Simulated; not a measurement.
# Ge4Pt2, r2SCAN with spin-orbit coupling: a self-consistent calculation at fixed positions

Program: an electronic-structure code (development build), plane waves with its own PAW datasets. The cell is a crystal's, with a point defect. It was generated, and needn't be a real material.

## Input

Lengths are in Å, energies in eV and positions fractional. Keys for the starting density, mixing and convergence are left out.

```yaml
crystal:
  lattice:
    - [6.472749, 0.094706, -0.070542]
    - [0.088318, 5.943485, 0.024457]
    - [-0.033171, 0.012332, 2.928482]
  atoms:
    - { symbol: Ge, position: [0.987192, 0.019352, 0.007961] }
    - { symbol: Pt, position: [0.518003, 0.49318, 0.458508] }
    - { symbol: Ge, position: [0.621043, 0.177595, 0.012996] }
    - { symbol: Ge, position: [0.364986, 0.830645, 0.963883] }
    - { symbol: Ge, position: [0.116569, 0.301154, 0.50167] }
    - { symbol: Pt, position: [0.866511, 0.652625, 0.516828] }
kpoints:
  mp_grid: { grid: [3, 3, 6], shift: [0.0, 0.5, 0.5] }
magnetization:
  noncollinear: true
  spin_orbit: true
scf:
  occupations: { method: gaussian, width: 0.0493 }
hamiltonian:
  pseudopotentials: { kind: paw_fr }
  xc: r2scan
basis:
  ecutwfc: 500
```

## Result

- Free energy: -42223.1951 eV per cell, -7037.1992 eV per atom (its zero depends on the PAW datasets)
- Energy extrapolated to zero smearing: -42223.1939 eV per cell
- Valence electrons: 92
- k-points at the start of the run: 27
- Spin: spinor wavefunctions, with every site's spin moment under 0.01 μB

Electrons near each atom are the smooth valence density's integral over a sphere (radii in Å: Ge 1.40, Pt 1.40). The spheres may overlap, only waves up to 11 Å⁻¹ are summed, and the values aren't ionic charges.

| Atom | Electrons |
|---|---|
| Ge 1 | 13.21 |
| Pt 2 | 17.20 |
| Ge 3 | 13.09 |
| Ge 4 | 12.82 |
| Ge 5 | 13.00 |
| Pt 6 | 16.97 |

Long-wave Fourier components of the smooth valence density, as the integral over the cell of the density times exp(-iG·r), in electrons:

| h k l | d, Å | Re | Im |
|---|---|---|---|
| 1 0 0 | 6.469 | -0.69 | 5.50 |
| 0 1 0 | 5.941 | -4.73 | -1.47 |
| 1 1 0 | 4.442 | 8.84 | -5.31 |
| 1 -1 0 | 4.313 | 10.8 | -4.58 |
| 2 0 0 | 3.235 | 20.3 | 0.47 |
| 0 2 0 | 2.971 | -2.15 | -5.24 |
| 0 0 1 | 2.928 | -1.99 | -0.65 |
| 2 1 0 | 2.877 | -34.8 | -3.69 |
| 2 -1 0 | 2.806 | 32.4 | 6.03 |
| 1 2 0 | 2.731 | 20.0 | -1.21 |
| 1 0 -1 | 2.690 | -8.85 | -3.84 |
| 1 -2 0 | 2.670 | -22.3 | 8.96 |
| 1 0 1 | 2.645 | -5.50 | 0.18 |
| 0 1 1 | 2.635 | 31.1 | 1.73 |

This state isn't known to be the ground state.
